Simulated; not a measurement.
# P2K2, r2SCAN: a self-consistent calculation at fixed positions

Program: an electronic-structure code (development build), plane waves with its own PAW datasets. The cell is a known structure type with other elements put in, at an estimated volume. It was generated, and needn't be a real material.

## Input

Lengths are in Å, energies in eV and positions fractional. Keys for the starting density, mixing and convergence are left out.

```yaml
crystal:
  lattice:
    - [0.0, 4.468708, 0.0]
    - [4.256418, -2.234354, 0.0]
    - [2.898238, 2.234354, -8.406691]
  atoms:
    - { symbol: P, position: [0.5, 0.75, 0.75] }
    - { symbol: P, position: [0.5, 0.25, 0.25] }
    - { symbol: K, position: [0.0, 0.0, 0.0] }
    - { symbol: K, position: [0.0, 0.5, 0.5] }
kpoints:
  mp_grid: { grid: [5, 5, 2], shift: [0.5, 0.5, 0.5] }
magnetization:
  spin_polarized: false
scf:
  occupations: { method: cold, width: 0.2212 }
  lower_state_search: "off"
hamiltonian:
  pseudopotentials: { kind: paw }
  xc: r2scan
basis:
  ecutwfc: 500
```

## Result

- Free energy: -4600.1870 eV per cell, -1150.0468 eV per atom (its zero depends on the PAW datasets)
- Energy extrapolated to zero smearing: -4600.1687 eV per cell
- Valence electrons: 28
- k-points at the start of the run: 25
- Spin: not polarised

Electrons near each atom are the smooth valence density's integral over a sphere (radii in Å: P 1.39, K 1.40). The spheres may overlap, only waves up to 11 Å⁻¹ are summed, and the values aren't ionic charges.

| Atom | Electrons |
|---|---|
| P 1 | 3.92 |
| P 2 | 3.92 |
| K 3 | 7.82 |
| K 4 | 7.82 |

Long-wave Fourier components of the smooth valence density, as its integral over the cell times exp(-iG·r), in electrons:

| h k l | d, Å | Re | Im |
|---|---|---|---|
| 0 0 2 | 4.203 | 6.84 | 0.00 |
| 0 1 1 | 4.202 | 6.84 | 0.00 |
| 1 0 0 | 3.679 | 6.79 | 0.00 |
| 1 -1 1 | 3.679 | 6.78 | 0.00 |
| 1 0 2 | 3.473 | 15.9 | 0.00 |
| 1 -1 -1 | 3.473 | 15.9 | 0.00 |
| 0 1 -1 | 3.241 | 14.6 | 0.00 |
| 0 1 3 | 2.760 | 11.8 | 0.00 |
| 1 0 -2 | 2.370 | 9.34 | 0.00 |
| 1 -1 3 | 2.370 | 9.34 | 0.00 |
| 1 1 1 | 2.369 | 9.33 | 0.00 |
| 1 -2 0 | 2.369 | 9.34 | 0.00 |
| 2 -1 1 | 2.234 | 8.61 | 0.00 |
| 1 0 4 | 2.208 | 6.02 | 0.00 |

This state isn't known to be the ground state.
